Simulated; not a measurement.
# H2BaGa2, a composed functional: a self-consistent calculation at fixed positions

Program: an electronic-structure code (development build), plane waves with its own PAW datasets. The cell is strained, with displaced atoms. It was generated, and needn't be a real material.

## Input

Lengths are in Å, energies in eV and positions fractional. Keys for the starting density, mixing and convergence are left out.

```yaml
crystal:
  lattice:
    - [2.32361, 4.067682, -0.014213]
    - [-2.325778, 4.068933, 0.007208]
    - [-0.023173, -0.004375, 5.038746]
  atoms:
    - { symbol: H, position: [0.332126, 0.343371, 0.124874] }
    - { symbol: H, position: [0.656138, 0.686933, 0.886592] }
    - { symbol: Ba, position: [0.001239, 0.016262, 0.006463] }
    - { symbol: Ga, position: [0.330736, 0.33717, 0.475578] }
    - { symbol: Ga, position: [0.655114, 0.67445, 0.542731] }
kpoints:
  mp_grid: { grid: [5, 5, 4], shift: [0.0, 0.5, 0.0] }
magnetization:
  spin_polarized: false
scf:
  occupations: { method: methfessel_paxton, width: 0.0101 }
  lower_state_search: "off"
hamiltonian:
  pseudopotentials: { kind: paw }
  xc: { exchange: { b88: 0.61, rpw86: 0.39 }, correlation: lyp }
basis:
  ecutwfc: 420
```

## Result

- Free energy: -13616.9651 eV per cell, -2723.3930 eV per atom (its zero depends on the PAW datasets)
- Energy extrapolated to zero smearing: -13616.9651 eV per cell
- Valence electrons: 38
- k-points at the start of the run: 51
- Spin: not polarised

Electrons near each atom are the smooth valence density's integral over a sphere (radii in Å: H 0.66, Ba 1.40, Ga 1.40). The spheres may overlap, only waves up to 11 Å⁻¹ are summed, and the values aren't ionic charges.

| Atom | Electrons |
|---|---|
| H 1 | 0.68 |
| H 2 | 0.69 |
| Ba 3 | 7.36 |
| Ga 4 | 12.04 |
| Ga 5 | 12.06 |

Long-wave Fourier components of the smooth valence density, as its integral over the cell times exp(-iG·r), in electrons:

| h k l | d, Å | Re | Im |
|---|---|---|---|
| 0 0 1 | 5.039 | -14.2 | 0.95 |
| 1 1 0 | 4.068 | -5.86 | -0.61 |
| 0 1 0 | 4.038 | -5.87 | -0.08 |
| 1 0 0 | 4.036 | -6.66 | -0.56 |
| 1 1 -1 | 3.168 | 7.77 | 0.13 |
| 1 0 -1 | 3.164 | 16.9 | 1.46 |
| 1 1 1 | 3.163 | 16.4 | -1.19 |
| 0 1 1 | 3.162 | 7.80 | -0.87 |
| 0 1 -1 | 3.140 | 16.4 | 0.01 |
| 1 0 1 | 3.136 | 8.46 | -0.27 |
| 0 0 2 | 2.519 | 17.4 | -1.93 |
| 1 2 0 | 2.343 | 18.5 | -1.02 |
| 2 1 0 | 2.342 | 18.5 | 0.57 |
| 1 -1 0 | 2.325 | 18.3 | 1.57 |

This state isn't known to be the ground state.
